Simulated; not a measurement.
# Li4Zn2Sn2Se8, PBE: a self-consistent calculation at fixed positions

Program: an electronic-structure code (development build), plane waves with its own PAW datasets. The cell is a slab in vacuum. It was generated, and needn't be a real material.

## Input

Lengths are in Å, energies in eV and positions fractional. Keys for the starting density, mixing and convergence are left out.

```yaml
crystal:
  lattice:
    - [7.187692, 0.0, 0.0]
    - [-0.111168, 8.405284, 0.0]
    - [0.0, 0.0, 23.1618816]
  atoms:
    - { symbol: Li, position: [0.141144, 0.326137, 0.6306244] }
    - { symbol: Li, position: [0.840714, 0.844261, 0.48538081] }
    - { symbol: Li, position: [0.655024, 0.062432, 0.63301773] }
    - { symbol: Li, position: [0.313367, 0.584999, 0.48491598] }
    - { symbol: Zn, position: [0.661584, 0.583632, 0.62488555] }
    - { symbol: Zn, position: [0.315679, 0.094326, 0.48310408] }
    - { symbol: Sn, position: [0.832404, 0.36223, 0.47527039] }
    - { symbol: Sn, position: [0.170996, 0.840113, 0.62886225] }
    - { symbol: Se, position: [0.836832, 0.356113, 0.37648407] }
    - { symbol: Se, position: [0.162605, 0.829326, 0.51890681] }
    - { symbol: Se, position: [0.35184, 0.605538, 0.37158704] }
    - { symbol: Se, position: [0.652664, 0.094774, 0.5090459] }
    - { symbol: Se, position: [0.856418, 0.842386, 0.36698228] }
    - { symbol: Se, position: [0.158578, 0.344143, 0.51279252] }
    - { symbol: Se, position: [0.665674, 0.586558, 0.52253372] }
    - { symbol: Se, position: [0.326641, 0.118564, 0.36818555] }
kpoints:
  mp_grid: { grid: [3, 2, 1], shift: [0.0, 0.0, 0.0] }
magnetization:
  spin_polarized: false
scf:
  occupations: { method: fermi_dirac, width: 0.0157 }
  lower_state_search: "off"
hamiltonian:
  pseudopotentials: { kind: paw }
  xc: pbe
efield:
  axis: 3
  dipole_correction: true
basis:
  ecutwfc: 420
```

## Result

- Free energy: -63255.1941 eV per cell, -3953.4496 eV per atom (its zero depends on the PAW datasets)
- Energy extrapolated to zero smearing: -63255.1875 eV per cell
- Valence electrons: 192
- k-points at the start of the run: 4
- Spin: not polarised

Electrons near each atom are the smooth valence density's integral over a sphere (radii in Å: Li 1.40, Zn 1.40, Sn 1.40, Se 1.40). The spheres may overlap, only waves up to 11 Å⁻¹ are summed, and the values aren't ionic charges.

| Atom | Electrons |
|---|---|
| Li 1 | 2.24 |
| Li 2 | 2.73 |
| Li 3 | 2.20 |
| Li 4 | 2.84 |
| Zn 5 | 10.97 |
| Zn 6 | 11.12 |
| Sn 7 | 12.45 |
| Sn 8 | 12.07 |
| Se 9 | 14.90 |
| Se 10 | 15.05 |
| Se 11 | 14.52 |
| Se 12 | 14.99 |
| Se 13 | 14.48 |
| Se 14 | 15.11 |
| Se 15 | 15.11 |
| Se 16 | 14.53 |

Long-wave Fourier components of the smooth valence density, as the integral over the cell of the density times exp(-iG·r), in electrons:

| h k l | d, Å | Re | Im |
|---|---|---|---|
| 0 0 1 | 23.162 | -160 | -21.2 |
| 0 0 2 | 11.581 | 86.0 | 26.9 |
| 0 1 0 | 8.405 | -4.97 | 0.89 |
| 0 1 1 | 7.901 | -7.86 | 2.63 |
| 0 1 -1 | 7.901 | 16.6 | 4.39 |
| 0 0 3 | 7.721 | -17.2 | -12.4 |
| 1 0 0 | 7.187 | 3.23 | -1.92 |
| 1 0 1 | 6.864 | -1.82 | -0.01 |
| 1 0 -1 | 6.864 | -3.61 | 1.93 |
| 0 1 2 | 6.803 | 16.3 | -12.2 |
| 0 1 -2 | 6.803 | -21.2 | -14.4 |
| 1 0 2 | 6.107 | -0.01 | 2.74 |
| 1 0 -2 | 6.107 | 3.04 | -0.94 |
| 0 0 4 | 5.790 | -7.15 | -13.2 |

This state isn't known to be the ground state.
